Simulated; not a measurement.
# Zr6In2, r2SCAN: a self-consistent calculation at fixed positions

Program: an electronic-structure code (development build), plane waves with its own PAW datasets. The cell is disordered. It was generated, and needn't be a real material.

## Input

Lengths are in Å, energies in eV and positions fractional. Keys for the starting density, mixing and convergence are left out.

```yaml
crystal:
  lattice:
    - [5.831716, -0.554919, -0.501861]
    - [-0.166955, 5.096199, -0.456756]
    - [-0.582466, 0.350653, 6.051461]
  atoms:
    - { symbol: Zr, position: [0.201025, 0.956573, 0.932247] }
    - { symbol: Zr, position: [0.75555, 0.6614, 0.030914] }
    - { symbol: Zr, position: [0.400714, 0.672752, 0.313841] }
    - { symbol: Zr, position: [0.597177, 0.036898, 0.702019] }
    - { symbol: Zr, position: [0.836256, 0.466569, 0.493464] }
    - { symbol: Zr, position: [0.312396, 0.46498, 0.738735] }
    - { symbol: In, position: [0.007736, 0.988013, 0.492061] }
    - { symbol: In, position: [0.87978, 0.183333, 0.117661] }
kpoints:
  mp_grid: { grid: [3, 4, 3], shift: [0.0, 0.5, 0.5] }
magnetization:
  spin_polarized: false
scf:
  occupations: { method: gaussian, width: 0.0775 }
  lower_state_search: "off"
hamiltonian:
  pseudopotentials: { kind: paw }
  xc: r2scan
basis:
  ecutwfc: 500
```

## Result

- Free energy: -36389.0680 eV per cell, -4548.6335 eV per atom (its zero depends on the PAW datasets)
- Energy extrapolated to zero smearing: -36389.0529 eV per cell
- Valence electrons: 98
- k-points at the start of the run: 18
- Spin: not polarised

Electrons near each atom are the smooth valence density's integral over a sphere (radii in Å: Zr 1.40, In 1.40). The spheres may overlap, only waves up to 11 Å⁻¹ are summed, and the values aren't ionic charges.

| Atom | Electrons |
|---|---|
| Zr 1 | 10.24 |
| Zr 2 | 10.27 |
| Zr 3 | 10.09 |
| Zr 4 | 10.23 |
| Zr 5 | 10.27 |
| Zr 6 | 10.22 |
| In 7 | 11.91 |
| In 8 | 12.01 |

Long-wave Fourier components of the smooth valence density, as its integral over the cell times exp(-iG·r), in electrons:

| h k l | d, Å | Re | Im |
|---|---|---|---|
| 0 0 1 | 5.976 | -1.54 | 3.92 |
| 1 0 0 | 5.732 | 7.75 | 6.75 |
| 0 1 0 | 5.076 | 5.42 | 3.49 |
| 1 0 -1 | 4.596 | -10.0 | 8.51 |
| 1 -1 0 | 4.063 | 3.83 | 6.81 |
| 0 1 -1 | 3.971 | -0.66 | -3.28 |
| 1 0 1 | 3.793 | 6.40 | -6.92 |
| 0 1 1 | 3.774 | 7.55 | 5.04 |
| 1 1 0 | 3.583 | 15.1 | -10.2 |
| 1 -1 -1 | 3.516 | -3.42 | -1.23 |
| 1 1 -1 | 3.307 | 10.8 | 6.06 |
| 1 -1 1 | 3.223 | 6.71 | -2.11 |
| 0 0 2 | 2.988 | 8.63 | -4.03 |
| 1 0 -2 | 2.884 | 6.85 | 14.8 |

This state isn't known to be the ground state.
